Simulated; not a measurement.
# Se3Ni2N3B2, LC-ωPBE: a self-consistent calculation at fixed positions

Program: an electronic-structure code (development build), plane waves with its own PAW datasets. The cell is a known structure type with other elements put in, at an estimated volume. It was generated, and needn't be a real material.

## Input

Lengths are in Å, energies in eV and positions fractional. Keys for the starting density, mixing and convergence are left out.

```yaml
crystal:
  lattice:
    - [0.0, 3.595874, 0.0]
    - [3.595874, 0.0, 0.0]
    - [1.797937, 1.797937, -9.912879]
  atoms:
    - { symbol: Se, position: [0.37054, 0.37054, 0.25892] }
    - { symbol: Se, position: [0.62946, 0.62946, 0.74108] }
    - { symbol: Ni, position: [0.25, 0.75, 0.5] }
    - { symbol: Ni, position: [0.75, 0.25, 0.5] }
    - { symbol: "N", position: [0.1242, 0.1242, 0.7516] }
    - { symbol: "N", position: [0.8758, 0.8758, 0.2484] }
    - { symbol: Se, position: [0.0, 0.0, 0.0] }
    - { symbol: "N", position: [0.5, 0.5, 0.0] }
    - { symbol: B, position: [0.1937, 0.1937, 0.6126] }
    - { symbol: B, position: [0.8063, 0.8063, 0.3874] }
kpoints:
  mp_grid: { grid: [4, 4, 1], shift: [0, 0, 0] }
magnetization:
  spin_polarized: false
scf:
  occupations: { method: fermi_dirac }
hamiltonian:
  pseudopotentials: { kind: paw }
  xc: lc_wpbe
basis:
  ecutwfc: 420
```

## Result

The hybrid ran on the mesh above. Its free energy and density were then corrected to a 5×5×2 mesh, by adding the change that a PBE run showed between the two meshes.

- Free energy: -29537.2062 eV per cell, -2953.7206 eV per atom (its zero depends on the PAW datasets)
- Valence electrons: 105
- k-points at the start of the run: 7
- Spin: not polarised

Electrons near each atom are the smooth valence density's integral over a sphere (radii in Å: Se 1.40, Ni 1.38, N 1.02, B 1.15). The spheres may overlap, only waves up to 11 Å⁻¹ are summed, and the values aren't ionic charges.

| Atom | Electrons |
|---|---|
| Se 1 | 14.58 |
| Se 2 | 14.58 |
| Ni 3 | 18.07 |
| Ni 4 | 18.07 |
| N 5 | 4.83 |
| N 6 | 4.83 |
| Se 7 | 14.33 |
| N 8 | 4.28 |
| B 9 | 3.56 |
| B 10 | 3.56 |

Long-wave Fourier components of the smooth valence density, as its integral over the cell times exp(-iG·r), in electrons:

| h k l | d, Å | Re | Im |
|---|---|---|---|
| 0 0 1 | 9.913 | -20.7 | 0.00 |
| 0 0 2 | 4.956 | 15.2 | 0.00 |
| 0 1 0 | 3.538 | -1.82 | 0.00 |
| 0 1 1 | 3.538 | -1.82 | 0.00 |
| 1 0 0 | 3.538 | -1.82 | 0.00 |
| 1 0 1 | 3.538 | -1.82 | 0.00 |
| 0 0 3 | 3.304 | -8.45 | 0.00 |
| 0 1 2 | 3.159 | 17.2 | 0.00 |
| 0 1 -1 | 3.159 | 17.3 | 0.00 |
| 1 0 2 | 3.159 | 17.2 | 0.00 |
| 1 0 -1 | 3.159 | 17.3 | 0.00 |
| 0 1 3 | 2.664 | 16.5 | 0.00 |
| 0 1 -2 | 2.664 | 16.5 | 0.00 |
| 1 0 3 | 2.664 | 16.5 | 0.00 |

This state isn't known to be the ground state.
